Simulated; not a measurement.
# BeTe, PBEsol with spin-orbit coupling: a self-consistent calculation at fixed positions

Program: an electronic-structure code (development build), plane waves with its own PAW datasets. The cell is a known structure type with other elements put in, at an estimated volume, with no exact symmetry. It was generated, and needn't be a real material.

## Input

Lengths are in Å, energies in eV and positions fractional. Keys for the starting density, mixing and convergence are left out.

```yaml
crystal:
  lattice:
    - [-0.01423392, 2.81971662, 2.74721693]
    - [2.75719661, 0.01280231, 2.72017968]
    - [2.73148336, 2.76696714, 0.03851556]
  atoms:
    - { symbol: Be, position: [0.00413, 0.00409, 0.015631] }
    - { symbol: Te, position: [0.245828, 0.256411, 0.250563] }
kpoints:
  mp_grid: { grid: [6, 6, 6], shift: [0.5, 0.0, 0.5] }
magnetization:
  noncollinear: true
  spin_orbit: true
scf:
  occupations: { method: fermi_dirac }
hamiltonian:
  pseudopotentials: { kind: paw_fr }
  xc: pbesol
basis:
  ecutwfc: 420
```

## Result

- Free energy: -6995.1532 eV per cell, -3497.5766 eV per atom (its zero depends on the PAW datasets)
- Energy extrapolated to zero smearing: -6995.1532 eV per cell
- Valence electrons: 18
- k-points at the start of the run: 108
- Spin: spinor wavefunctions, with every site's spin moment under 0.01 μB

Electrons near each atom are the smooth valence density's integral over a sphere (radii in Å: Be 1.31, Te 1.40). The spheres may overlap, only waves up to 11 Å⁻¹ are summed, and the values aren't ionic charges.

| Atom | Electrons |
|---|---|
| Be 1 | 2.09 |
| Te 2 | 14.35 |

Long-wave Fourier components of the smooth valence density, as its integral over the cell times exp(-iG·r), in electrons:

| h k l | d, Å | Re | Im |
|---|---|---|---|
| 1 0 0 | 3.212 | 0.94 | -9.99 |
| 1 1 1 | 3.190 | 0.84 | 9.83 |
| 0 1 0 | 3.170 | 0.26 | -9.88 |
| 0 0 1 | 3.131 | 0.60 | -9.82 |
| 1 0 1 | 2.786 | -8.36 | -0.26 |
| 0 1 1 | 2.751 | -8.26 | 0.34 |
| 1 1 0 | 2.714 | -8.17 | 0.09 |
| 1 -1 0 | 1.972 | 5.88 | 0.38 |
| 2 1 1 | 1.968 | 5.86 | 0.03 |
| 1 1 2 | 1.944 | 5.75 | -0.12 |
| 1 2 1 | 1.936 | 5.70 | -0.33 |
| 1 0 -1 | 1.928 | 5.70 | 0.16 |
| 0 1 -1 | 1.921 | 5.66 | -0.21 |
| 2 0 1 | 1.691 | -0.33 | 4.61 |

This state isn't known to be the ground state.
